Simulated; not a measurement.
# GdO, r2SCAN: a self-consistent calculation at fixed positions

Program: an electronic-structure code (development build), plane waves with its own PAW datasets. The cell matches entry 1539084 of the Crystallography Open Database, at 1.030 times its volume per atom.

## Input

Lengths are in Å, energies in eV and positions fractional. Keys for the starting density, mixing and convergence are left out.

```yaml
crystal:
  lattice:
    - [0.0, 2.72675641, 2.72675641]
    - [2.72675641, 0.0, 2.72675641]
    - [2.72675641, 2.72675641, 0.0]
  atoms:
    - { symbol: Gd, position: [0.0, 0.0, 0.0] }
    - { symbol: O, position: [0.25, 0.25, 0.25] }
kpoints:
  mp_grid: { grid: [6, 6, 6], shift: [0.0, 0.0, 0.0] }
magnetization:
  spin_polarized: false
scf:
  occupations: { method: fermi_dirac }
  lower_state_search: standard
hamiltonian:
  pseudopotentials: { kind: paw }
  xc: r2scan
basis:
  ecutwfc: 500
```

## Result

- Free energy: -9910.4117 eV per cell, -4955.2058 eV per atom (its zero depends on the PAW datasets)
- Energy extrapolated to zero smearing: -9910.4040 eV per cell
- Valence electrons: 24
- k-points at the start of the run: 112 (the crystal's symmetry wasn't imposed)
- Spin: not polarised

Electrons near each atom are the smooth valence density's integral over a sphere (radii in Å: Gd 1.40, O 0.95). The spheres may overlap, only waves up to 11 Å⁻¹ are summed, and the values aren't ionic charges.

| Atom | Electrons |
|---|---|
| Gd 1 | 15.92 |
| O 2 | 5.68 |

Long-wave Fourier components of the smooth valence density, as its integral over the cell times exp(-iG·r), in electrons:

| h k l | d, Å | Re | Im |
|---|---|---|---|
| 0 0 1 | 3.149 | 11.0 | -4.73 |
| 0 1 0 | 3.149 | 11.0 | -4.73 |
| 1 0 0 | 3.149 | 11.0 | -4.73 |
| 1 1 1 | 3.149 | 11.0 | 4.73 |
| 0 1 1 | 2.727 | 5.49 | 0.00 |
| 1 0 1 | 2.727 | 5.49 | 0.00 |
| 1 1 0 | 2.727 | 5.49 | 0.00 |
| 1 2 1 | 1.928 | 9.15 | 0.00 |
| 2 1 1 | 1.928 | 9.15 | 0.00 |
| 0 1 -1 | 1.928 | 9.15 | 0.00 |
| 1 0 -1 | 1.928 | 9.15 | 0.00 |
| 1 1 2 | 1.928 | 9.15 | 0.00 |
| 1 -1 0 | 1.928 | 9.15 | 0.00 |
| 0 1 2 | 1.644 | 4.61 | 2.15 |

This state isn't known to be the ground state.
